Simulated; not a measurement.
# CeO3V, r2SCAN: a self-consistent calculation at fixed positions

Program: an electronic-structure code (development build), plane waves with its own PAW datasets. The cell matches entry 4124857 of the Crystallography Open Database, at 1.005 times its volume per atom.

## Input

Lengths are in Å, energies in eV and positions fractional. Keys for the starting density, mixing and convergence are left out.

```yaml
crystal:
  lattice:
    - [3.90615721, 0.0, 0.0]
    - [0.0, 3.90615721, 0.0]
    - [0.0, 0.0, 3.90615721]
  atoms:
    - { symbol: Ce, position: [0.0, 0.0, 0.0] }
    - { symbol: O, position: [0.5, 0.5, 0.0] }
    - { symbol: O, position: [0.0, 0.5, 0.5] }
    - { symbol: O, position: [0.5, 0.0, 0.5] }
    - { symbol: V, position: [0.5, 0.5, 0.5] }
kpoints:
  mp_grid: { grid: [5, 5, 5], shift: [0.0, 0.0, 0.0] }
magnetization:
  spin_polarized: true
scf:
  occupations: { method: fermi_dirac }
hamiltonian:
  pseudopotentials: { kind: paw }
  xc: r2scan
basis:
  ecutwfc: 500
```

## Result

- Free energy: -11220.5890 eV per cell, -2244.1178 eV per atom (its zero depends on the PAW datasets)
- Energy extrapolated to zero smearing: -11220.5345 eV per cell
- Valence electrons: 43
- k-points at the start of the run: 63 (the crystal's symmetry wasn't imposed)
- Spin: collinear
- Total spin moment of the cell: about 3.0 μB

Electrons near each atom are the smooth valence density's integral over a sphere (radii in Å: Ce 1.40, O 0.95, V 1.40). The spheres may overlap, only waves up to 11 Å⁻¹ are summed, and the values aren't ionic charges. The spin moments are the program's own, from other spheres that don't overlap.

| Atom | Electrons | Spin moment, μB |
|---|---|---|
| Ce 1 | 9.19 | 1.11 |
| O 2 | 5.77 | 0.00 |
| O 3 | 5.77 | 0.00 |
| O 4 | 5.77 | 0.00 |
| V 5 | 13.31 | 1.37 |

Long-wave Fourier components of the smooth valence density, as the integral over the cell of the density times exp(-iG·r), in electrons:

| h k l | d, Å | Re | Im |
|---|---|---|---|
| 0 0 1 | 3.906 | -8.30 | 0.00 |
| 0 1 0 | 3.906 | -8.30 | 0.00 |
| 1 0 0 | 3.906 | -8.30 | 0.00 |
| 0 1 1 | 2.762 | 7.48 | 0.00 |
| 0 1 -1 | 2.762 | 7.48 | 0.00 |
| 1 0 1 | 2.762 | 7.48 | 0.00 |
| 1 0 -1 | 2.762 | 7.48 | 0.00 |
| 1 1 0 | 2.762 | 7.48 | 0.00 |
| 1 -1 0 | 2.762 | 7.48 | 0.00 |
| 1 1 1 | 2.255 | 6.61 | 0.00 |
| 1 1 -1 | 2.255 | 6.61 | 0.00 |
| 1 -1 1 | 2.255 | 6.64 | 0.00 |
| 1 -1 -1 | 2.255 | 6.61 | 0.00 |
| 0 0 2 | 1.953 | 15.8 | 0.00 |

This state isn't known to be the ground state. An open f shell has many self-consistent states, and a run often ends in a higher one.
